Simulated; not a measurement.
# H2, revPBE: a self-consistent calculation at fixed positions

Program: an electronic-structure code (development build), plane waves with its own PAW datasets. The cell is a known structure type with other elements put in, then strained and with its atoms displaced. It was generated, and needn't be a real material.

## Input

Lengths are in Å, energies in eV and positions fractional. Keys for the starting density, mixing and convergence are left out.

```yaml
crystal:
  lattice:
    - [1.127389, 1.939526, 0.013194]
    - [-1.139756, 1.946667, -0.004844]
    - [0.028321, 0.007569, 3.5535]
  atoms:
    - { symbol: H, position: [0.323165, 0.356836, 0.233724] }
    - { symbol: H, position: [0.660505, 0.684345, 0.742242] }
kpoints:
  mp_grid: { grid: [9, 9, 5], shift: [0.0, 0.5, 0.0] }
magnetization:
  spin_polarized: false
scf:
  occupations: { method: gaussian, width: 0.0303 }
  lower_state_search: "off"
hamiltonian:
  pseudopotentials: { kind: paw }
  xc: revpbe
basis:
  ecutwfc: 420
```

## Result

- Free energy: -28.1020 eV per cell, -14.0510 eV per atom (its zero depends on the PAW datasets)
- Energy extrapolated to zero smearing: -28.1019 eV per cell
- Valence electrons: 2
- k-points at the start of the run: 203
- Spin: not polarised

Electrons near each atom are the smooth valence density's integral over a sphere (radii in Å: H 0.66). The spheres may overlap, only waves up to 11 Å⁻¹ are summed, and the values aren't ionic charges.

| Atom | Electrons |
|---|---|
| H 1 | 0.40 |
| H 2 | 0.40 |

Long-wave Fourier components of the smooth valence density, as its integral over the cell times exp(-iG·r), in electrons:

| h k l | d, Å | Re | Im |
|---|---|---|---|
| 0 0 1 | 3.553 | 0.04 | 0.00 |
| 0 1 0 | 1.964 | -0.29 | 0.04 |
| 1 0 0 | 1.953 | -0.27 | -0.01 |
| 1 1 0 | 1.943 | -0.27 | 0.02 |
| 0 0 2 | 1.777 | -0.44 | -0.07 |
| 0 1 -1 | 1.727 | 0.35 | -0.07 |
| 1 0 1 | 1.723 | -0.37 | -0.05 |
| 0 1 1 | 1.710 | -0.36 | 0.02 |
| 1 1 1 | 1.708 | 0.35 | 0.00 |
| 1 1 -1 | 1.702 | -0.35 | 0.06 |
| 1 0 -1 | 1.700 | 0.35 | -0.01 |
| 0 1 -2 | 1.325 | 0.13 | -0.04 |
| 1 0 2 | 1.325 | 0.10 | 0.02 |
| 1 1 2 | 1.314 | 0.12 | 0.01 |

This state isn't known to be the ground state.
